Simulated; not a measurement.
# Cs3AlF6, a composed functional: a self-consistent calculation at fixed positions

Program: an electronic-structure code (development build), plane waves with its own PAW datasets. The cell is strained, with displaced atoms. It was generated, and needn't be a real material.

## Input

Lengths are in Å, energies in eV and positions fractional. Keys for the starting density, mixing and convergence are left out.

```yaml
crystal:
  lattice:
    - [-0.16965, 4.764183, 4.797891]
    - [4.575237, -0.052085, 4.680326]
    - [4.52419, 4.595571, -0.001038]
  atoms:
    - { symbol: Cs, position: [0.752213, 0.76276, 0.74478] }
    - { symbol: Cs, position: [0.244895, 0.258543, 0.262133] }
    - { symbol: Cs, position: [0.002438, 0.994351, 0.998893] }
    - { symbol: Al, position: [0.514315, 0.501537, 0.496568] }
    - { symbol: F, position: [0.298404, 0.707497, 0.689764] }
    - { symbol: F, position: [0.700563, 0.291444, 0.701418] }
    - { symbol: F, position: [0.683715, 0.309713, 0.300845] }
    - { symbol: F, position: [0.297834, 0.698189, 0.309498] }
    - { symbol: F, position: [0.699641, 0.694339, 0.298314] }
    - { symbol: F, position: [0.306256, 0.302586, 0.684197] }
kpoints:
  mp_grid: { grid: [2, 2, 2], shift: [0, 0, 0] }
magnetization:
  spin_polarized: false
scf:
  occupations: { method: fermi_dirac }
hamiltonian:
  pseudopotentials: { kind: paw }
  xc:
    exchange: hjs_pbesol
    correlation: pbesol
    exx: { coeff: 0.158, omega: 0.184 }
basis:
  ecutwfc: 420
```

## Result

The hybrid ran on the mesh above. Its free energy and density were then corrected to a 3×4×4 mesh, by adding the change that a PBEsol run showed between the two meshes.

- Free energy: -22163.0594 eV per cell, -2216.3059 eV per atom (its zero depends on the PAW datasets)
- Valence electrons: 72
- k-points at the start of the run: 8
- Spin: not polarised

Electrons near each atom are the smooth valence density's integral over a sphere (radii in Å: Cs 1.40, Al 1.40, F 0.96). The spheres may overlap, only waves up to 11 Å⁻¹ are summed, and the values aren't ionic charges.

| Atom | Electrons |
|---|---|
| Cs 1 | 6.67 |
| Cs 2 | 6.67 |
| Cs 3 | 6.72 |
| Al 4 | 4.09 |
| F 5 | 6.75 |
| F 6 | 6.75 |
| F 7 | 6.76 |
| F 8 | 6.74 |
| F 9 | 6.76 |
| F 10 | 6.73 |

Long-wave Fourier components of the smooth valence density, as its integral over the cell times exp(-iG·r), in electrons:

| h k l | d, Å | Re | Im |
|---|---|---|---|
| 1 0 0 | 5.595 | -8.16 | -0.23 |
| 0 1 0 | 5.413 | -7.71 | 0.27 |
| 0 0 1 | 5.332 | -9.71 | -0.22 |
| 1 1 1 | 5.329 | -7.96 | -0.14 |
| 1 1 0 | 4.737 | 11.7 | 1.25 |
| 1 0 1 | 4.701 | 11.4 | 1.91 |
| 0 1 1 | 4.630 | 11.6 | 2.28 |
| 1 -1 0 | 3.378 | 4.65 | -0.74 |
| 2 1 1 | 3.377 | 4.72 | 0.14 |
| 1 0 -1 | 3.352 | 5.36 | 0.96 |
| 0 1 -1 | 3.298 | 4.53 | -1.44 |
| 1 2 1 | 3.271 | 4.04 | -0.72 |
| 1 1 2 | 3.224 | 4.24 | 0.30 |
| 2 1 0 | 2.900 | 3.77 | -0.52 |

This state isn't known to be the ground state.
